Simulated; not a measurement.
# Dy5H10, r2SCAN: a self-consistent calculation at fixed positions

Program: an electronic-structure code (development build), plane waves with its own PAW datasets. The cell is a slab in vacuum. It was generated, and needn't be a real material.

## Input

Lengths are in Å, energies in eV and positions fractional. Keys for the starting density, mixing and convergence are left out.

```yaml
crystal:
  lattice:
    - [5.132325, 0.0, 0.0]
    - [0.002655, -3.788329, 0.0]
    - [0.0, 0.0, 16.190039]
  atoms:
    - { symbol: Dy, position: [0.272464, 0.271354, 0.052018] }
    - { symbol: Dy, position: [0.818679, 0.811391, 0.165408] }
    - { symbol: Dy, position: [0.210986, 0.185044, 0.278364] }
    - { symbol: Dy, position: [0.83299, 0.809727, 0.393409] }
    - { symbol: Dy, position: [0.306246, 0.333075, 0.51388] }
    - { symbol: H, position: [0.482741, 0.798926, 0.054572] }
    - { symbol: H, position: [0.047035, 0.260425, 0.166295] }
    - { symbol: H, position: [0.48947, 0.781912, 0.274924] }
    - { symbol: H, position: [0.059863, 0.382614, 0.390446] }
    - { symbol: H, position: [0.625857, 0.843848, 0.511169] }
    - { symbol: H, position: [0.040985, 0.778755, 0.067197] }
    - { symbol: H, position: [0.507254, 0.295043, 0.179392] }
    - { symbol: H, position: [0.041674, 0.773568, 0.279984] }
    - { symbol: H, position: [0.552849, 0.265491, 0.398382] }
    - { symbol: H, position: [0.10523, 0.82542, 0.513189] }
kpoints:
  mp_grid: { grid: [4, 5, 1], shift: [0.0, 0.5, 0.0] }
magnetization:
  spin_polarized: false
scf:
  occupations: { method: gaussian, width: 0.0982 }
  lower_state_search: standard
hamiltonian:
  pseudopotentials: { kind: paw }
  xc: r2scan
basis:
  ecutwfc: 500
```

## Result

- Free energy: -53231.7244 eV per cell, -3548.7816 eV per atom (its zero depends on the PAW datasets)
- Energy extrapolated to zero smearing: -53231.5146 eV per cell
- Valence electrons: 110
- k-points at the start of the run: 11
- Spin: not polarised

Electrons near each atom are the smooth valence density's integral over a sphere (radii in Å: Dy 1.40, H 0.66). The spheres may overlap, only waves up to 11 Å⁻¹ are summed, and the values aren't ionic charges.

| Atom | Electrons |
|---|---|
| Dy 1 | 17.84 |
| Dy 2 | 17.91 |
| Dy 3 | 18.07 |
| Dy 4 | 17.90 |
| Dy 5 | 17.80 |
| H 6 | 0.68 |
| H 7 | 0.75 |
| H 8 | 0.66 |
| H 9 | 0.73 |
| H 10 | 0.65 |
| H 11 | 0.72 |
| H 12 | 0.66 |
| H 13 | 0.80 |
| H 14 | 0.66 |
| H 15 | 0.70 |

Long-wave Fourier components of the smooth valence density, as the integral over the cell of the density times exp(-iG·r), in electrons:

| h k l | d, Å | Re | Im |
|---|---|---|---|
| 0 0 1 | 16.190 | -11.0 | -58.5 |
| 0 0 2 | 8.095 | 11.6 | -6.82 |
| 0 0 3 | 5.397 | -9.44 | -12.2 |
| 1 0 0 | 5.132 | 11.1 | -19.2 |
| 1 0 1 | 4.892 | 1.03 | -15.7 |
| 1 0 -1 | 4.892 | -1.49 | 13.2 |
| 1 0 2 | 4.335 | -19.6 | -10.6 |
| 1 0 -2 | 4.335 | -4.22 | -21.1 |
| 0 0 4 | 4.048 | 9.17 | -11.2 |
| 0 1 0 | 3.788 | 8.24 | -11.2 |
| 1 0 3 | 3.719 | 17.4 | -13.2 |
| 1 0 -3 | 3.719 | -12.4 | -6.33 |
| 0 1 1 | 3.689 | 5.79 | -15.6 |
| 0 1 -1 | 3.689 | -0.27 | 10.9 |

This state isn't known to be the ground state. Spin polarisation was switched off, and a magnetic state may lie much lower.
